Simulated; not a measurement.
# Be2P2Li2, r2SCAN: a self-consistent calculation at fixed positions

Program: an electronic-structure code (development build), plane waves with its own PAW datasets. The cell is a crystal's, with a point defect. It was generated, and needn't be a real material.

## Input

Lengths are in Å, energies in eV and positions fractional. Keys for the starting density, mixing and convergence are left out.

```yaml
crystal:
  lattice:
    - [3.519842, -0.038327, -0.007619]
    - [-0.038327, 3.428487, -0.028069]
    - [-0.012706, -0.04681, 5.838361]
  atoms:
    - { symbol: Be, position: [0.993182, 0.009188, 0.018451] }
    - { symbol: Be, position: [0.48709, 0.485593, 0.995497] }
    - { symbol: P, position: [0.492574, 0.021226, 0.652461] }
    - { symbol: Li, position: [0.009685, 0.506778, 0.345299] }
    - { symbol: Li, position: [0.508992, 0.000166, 0.222646] }
    - { symbol: P, position: [0.027236, 0.495597, 0.788186] }
kpoints:
  mp_grid: { grid: [5, 5, 3], shift: [0.5, 0.5, 0.0] }
magnetization:
  spin_polarized: false
scf:
  occupations: { method: fermi_dirac }
  lower_state_search: "off"
hamiltonian:
  pseudopotentials: { kind: paw }
  xc: r2scan
basis:
  ecutwfc: 500
```

## Result

- Free energy: -2112.5082 eV per cell, -352.0847 eV per atom (its zero depends on the PAW datasets)
- Energy extrapolated to zero smearing: -2112.4776 eV per cell
- Valence electrons: 20
- k-points at the start of the run: 38
- Spin: not polarised

Electrons near each atom are the smooth valence density's integral over a sphere (radii in Å: Be 1.31, P 1.39, Li 1.40). The spheres may overlap, only waves up to 11 Å⁻¹ are summed, and the values aren't ionic charges.

| Atom | Electrons |
|---|---|
| Be 1 | 2.19 |
| Be 2 | 2.30 |
| P 3 | 4.42 |
| Li 4 | 2.83 |
| Li 5 | 3.39 |
| P 6 | 4.97 |

Long-wave Fourier components of the smooth valence density, as the integral over the cell of the density times exp(-iG·r), in electrons:

| h k l | d, Å | Re | Im |
|---|---|---|---|
| 0 0 1 | 5.838 | 0.68 | 1.97 |
| 1 0 0 | 3.519 | -0.01 | -0.56 |
| 0 1 0 | 3.428 | -0.03 | -0.42 |
| 1 0 -1 | 3.020 | -0.33 | -0.50 |
| 1 0 1 | 3.008 | 0.44 | 0.53 |
| 0 1 -1 | 2.977 | -0.35 | 0.73 |
| 0 1 1 | 2.935 | 0.23 | -0.74 |
| 0 0 2 | 2.919 | -3.39 | 0.12 |
| 1 -1 0 | 2.483 | -4.80 | 0.20 |
| 1 1 0 | 2.429 | -4.72 | 0.55 |
| 1 -1 1 | 2.292 | 1.22 | 1.65 |
| 1 -1 -1 | 2.278 | 1.14 | -1.36 |
| 1 1 -1 | 2.254 | 1.06 | -1.60 |
| 1 0 -2 | 2.252 | 0.37 | -2.86 |

This state isn't known to be the ground state.
